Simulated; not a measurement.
# H2Er2, r2SCAN: a self-consistent calculation at fixed positions

Program: an electronic-structure code (development build), plane waves with its own PAW datasets. The cell is a known structure type with other elements put in, then strained and with its atoms displaced. It was generated, and needn't be a real material.

## Input

Lengths are in Å, energies in eV and positions fractional. Keys for the starting density, mixing and convergence are left out.

```yaml
crystal:
  lattice:
    - [3.896064, -0.000269, -0.001324]
    - [1.948364, -4.80955, 0.001552]
    - [0.001192, 0.001616, -3.508903]
  atoms:
    - { symbol: H, position: [0.432025, 0.183341, 0.733135] }
    - { symbol: H, position: [0.589542, 0.824259, 0.247721] }
    - { symbol: Er, position: [0.128391, 0.711422, 0.757655] }
    - { symbol: Er, position: [0.874556, 0.285632, 0.264319] }
kpoints:
  mp_grid: { grid: [5, 4, 5], shift: [0.0, 0.5, 0.0] }
magnetization:
  spin_polarized: false
scf:
  occupations: { method: fermi_dirac }
  lower_state_search: standard
hamiltonian:
  pseudopotentials: { kind: paw }
  xc: r2scan
basis:
  ecutwfc: 500
```

## Result

- Free energy: -24225.6186 eV per cell, -6056.4046 eV per atom (its zero depends on the PAW datasets)
- Energy extrapolated to zero smearing: -24225.2776 eV per cell
- Valence electrons: 46
- k-points at the start of the run: 50
- Spin: not polarised

Electrons near each atom are the smooth valence density's integral over a sphere (radii in Å: H 0.66, Er 1.40). The spheres may overlap, only waves up to 11 Å⁻¹ are summed, and the values aren't ionic charges.

| Atom | Electrons |
|---|---|
| H 1 | 0.59 |
| H 2 | 0.59 |
| Er 3 | 20.04 |
| Er 4 | 20.04 |

Long-wave Fourier components of the smooth valence density, as its integral over the cell times exp(-iG·r), in electrons:

| h k l | d, Å | Re | Im |
|---|---|---|---|
| 0 1 0 | 4.809 | -7.76 | -0.10 |
| 1 1 0 | 3.611 | 16.0 | 0.13 |
| 1 0 0 | 3.611 | 21.2 | -0.10 |
| 0 0 1 | 3.509 | -0.74 | 0.04 |
| 0 1 -1 | 2.836 | 26.0 | 2.28 |
| 0 1 1 | 2.833 | -25.8 | 1.69 |
| 1 0 1 | 2.518 | 18.5 | -1.40 |
| 1 1 1 | 2.517 | -22.5 | 1.53 |
| 1 1 -1 | 2.516 | 22.0 | 1.35 |
| 1 0 -1 | 2.515 | -19.2 | -1.04 |
| 1 2 0 | 2.476 | -23.8 | -0.25 |
| 1 -1 0 | 2.476 | -21.7 | 0.40 |
| 0 2 0 | 2.405 | -22.9 | -0.37 |
| 1 -1 1 | 2.024 | 12.0 | -0.98 |

This state isn't known to be the ground state.
